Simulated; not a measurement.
# PGe, r2SCAN: a self-consistent calculation at fixed positions

Program: an electronic-structure code (development build), plane waves with its own PAW datasets. The cell matches entry 1528443 of the Crystallography Open Database, at 0.976 times its volume per atom.

## Input

Lengths are in Å, energies in eV and positions fractional. Keys for the starting density, mixing and convergence are left out.

```yaml
crystal:
  lattice:
    - [0.0, 3.515295, 0.0]
    - [3.515295, 0.0, 0.0]
    - [1.757647, 1.757647, -2.767898]
  atoms:
    - { symbol: P, position: [0.427, 0.427, 0.146] }
    - { symbol: Ge, position: [0.0, 0.0, 0.0] }
kpoints:
  mp_grid: { grid: [6, 6, 6], shift: [0.0, 0.0, 0.5] }
magnetization:
  spin_polarized: false
scf:
  occupations: { method: fermi_dirac, width: 0.011 }
  lower_state_search: "off"
hamiltonian:
  pseudopotentials: { kind: paw }
  xc: r2scan
basis:
  ecutwfc: 500
```

## Result

- Free energy: -5061.8815 eV per cell, -2530.9408 eV per atom (its zero depends on the PAW datasets)
- Energy extrapolated to zero smearing: -5061.8808 eV per cell
- Valence electrons: 19
- k-points at the start of the run: 28
- Spin: not polarised

Electrons near each atom are the smooth valence density's integral over a sphere (radii in Å: P 1.39, Ge 1.40). The spheres may overlap, only waves up to 11 Å⁻¹ are summed, and the values aren't ionic charges.

| Atom | Electrons |
|---|---|
| P 1 | 4.71 |
| Ge 2 | 13.12 |

Long-wave Fourier components of the smooth valence density, as its integral over the cell times exp(-iG·r), in electrons:

| h k l | d, Å | Re | Im |
|---|---|---|---|
| 0 1 0 | 2.967 | 8.03 | -0.78 |
| 1 0 0 | 2.967 | 8.03 | -0.78 |
| 0 1 1 | 2.967 | 8.03 | 0.78 |
| 1 0 1 | 2.967 | 8.03 | 0.78 |
| 0 0 1 | 2.768 | 10.1 | -1.19 |
| 1 -1 0 | 2.486 | 9.62 | 0.00 |
| 1 1 1 | 2.486 | 9.62 | 0.00 |
| 1 1 0 | 1.849 | 6.87 | 0.08 |
| 1 -1 1 | 1.849 | 6.87 | -0.08 |
| 1 -1 -1 | 1.849 | 6.87 | 0.08 |
| 1 1 2 | 1.849 | 6.87 | -0.08 |
| 0 2 1 | 1.758 | 6.48 | 0.00 |
| 2 0 1 | 1.758 | 6.48 | 0.00 |
| 0 1 2 | 1.634 | 6.10 | -0.18 |

This state isn't known to be the ground state.
